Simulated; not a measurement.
# Os4B8, a composed functional: a self-consistent calculation at fixed positions

Program: an electronic-structure code (development build), plane waves with its own PAW datasets. The cell is strained, with displaced atoms. It was generated, and needn't be a real material.

## Input

Lengths are in Å, energies in eV and positions fractional. Keys for the starting density, mixing and convergence are left out.

```yaml
crystal:
  lattice:
    - [4.797302, -0.104297, 0.00605]
    - [-0.1279, 5.673959, -0.068382]
    - [0.00529, -0.048763, 4.087913]
  atoms:
    - { symbol: Os, position: [0.262678, 0.123352, 0.139515] }
    - { symbol: Os, position: [0.253718, 0.643863, 0.148059] }
    - { symbol: Os, position: [0.734239, 0.373048, 0.850997] }
    - { symbol: Os, position: [0.772521, 0.871342, 0.852262] }
    - { symbol: B, position: [0.065828, 0.12346, 0.647524] }
    - { symbol: B, position: [0.054761, 0.64266, 0.655818] }
    - { symbol: B, position: [0.444782, 0.099382, 0.647346] }
    - { symbol: B, position: [0.434913, 0.627128, 0.650853] }
    - { symbol: B, position: [0.56741, 0.369028, 0.366436] }
    - { symbol: B, position: [0.581273, 0.875648, 0.387925] }
    - { symbol: B, position: [0.939938, 0.362418, 0.375114] }
    - { symbol: B, position: [0.954666, 0.862525, 0.359307] }
kpoints:
  mp_grid: { grid: [4, 3, 5], shift: [0.0, 0.5, 0.5] }
magnetization:
  spin_polarized: false
scf:
  occupations: { method: methfessel_paxton, width: 0.1301 }
  lower_state_search: "off"
hamiltonian:
  pseudopotentials: { kind: paw }
  xc: { exchange: r2scan, correlation: pbe }
basis:
  ecutwfc: 500
```

## Result

- Free energy: -46836.8087 eV per cell, -3903.0674 eV per atom (its zero depends on the PAW datasets)
- Energy extrapolated to zero smearing: -46836.8073 eV per cell
- Valence electrons: 88
- k-points at the start of the run: 31
- Spin: not polarised

Electrons near each atom are the smooth valence density's integral over a sphere (radii in Å: Os 1.40, B 1.15). The spheres may overlap, only waves up to 11 Å⁻¹ are summed, and the values aren't ionic charges.

| Atom | Electrons |
|---|---|
| Os 1 | 15.35 |
| Os 2 | 15.35 |
| Os 3 | 15.35 |
| Os 4 | 15.52 |
| B 5 | 3.34 |
| B 6 | 3.43 |
| B 7 | 3.41 |
| B 8 | 3.31 |
| B 9 | 3.32 |
| B 10 | 3.42 |
| B 11 | 3.21 |
| B 12 | 3.49 |

Long-wave Fourier components of the smooth valence density, as the integral over the cell of the density times exp(-iG·r), in electrons:

| h k l | d, Å | Re | Im |
|---|---|---|---|
| 0 1 0 | 5.669 | 1.75 | 1.70 |
| 1 0 0 | 4.794 | -0.54 | -0.01 |
| 0 0 1 | 4.087 | 18.1 | 1.14 |
| 1 -1 0 | 3.743 | 0.21 | -3.74 |
| 1 1 0 | 3.583 | 2.31 | 1.14 |
| 0 1 -1 | 3.353 | 0.00 | 0.61 |
| 0 1 1 | 3.278 | 1.07 | -0.25 |
| 1 0 1 | 3.113 | -26.8 | -0.01 |
| 1 0 -1 | 3.107 | 26.2 | -1.74 |
| 0 2 0 | 2.834 | -2.87 | 0.29 |
| 1 -1 1 | 2.784 | 1.08 | 0.07 |
| 1 -1 -1 | 2.737 | 0.16 | -3.77 |
| 1 1 -1 | 2.713 | 1.85 | 0.01 |
| 1 1 1 | 2.676 | -0.19 | 0.84 |

This state isn't known to be the ground state.
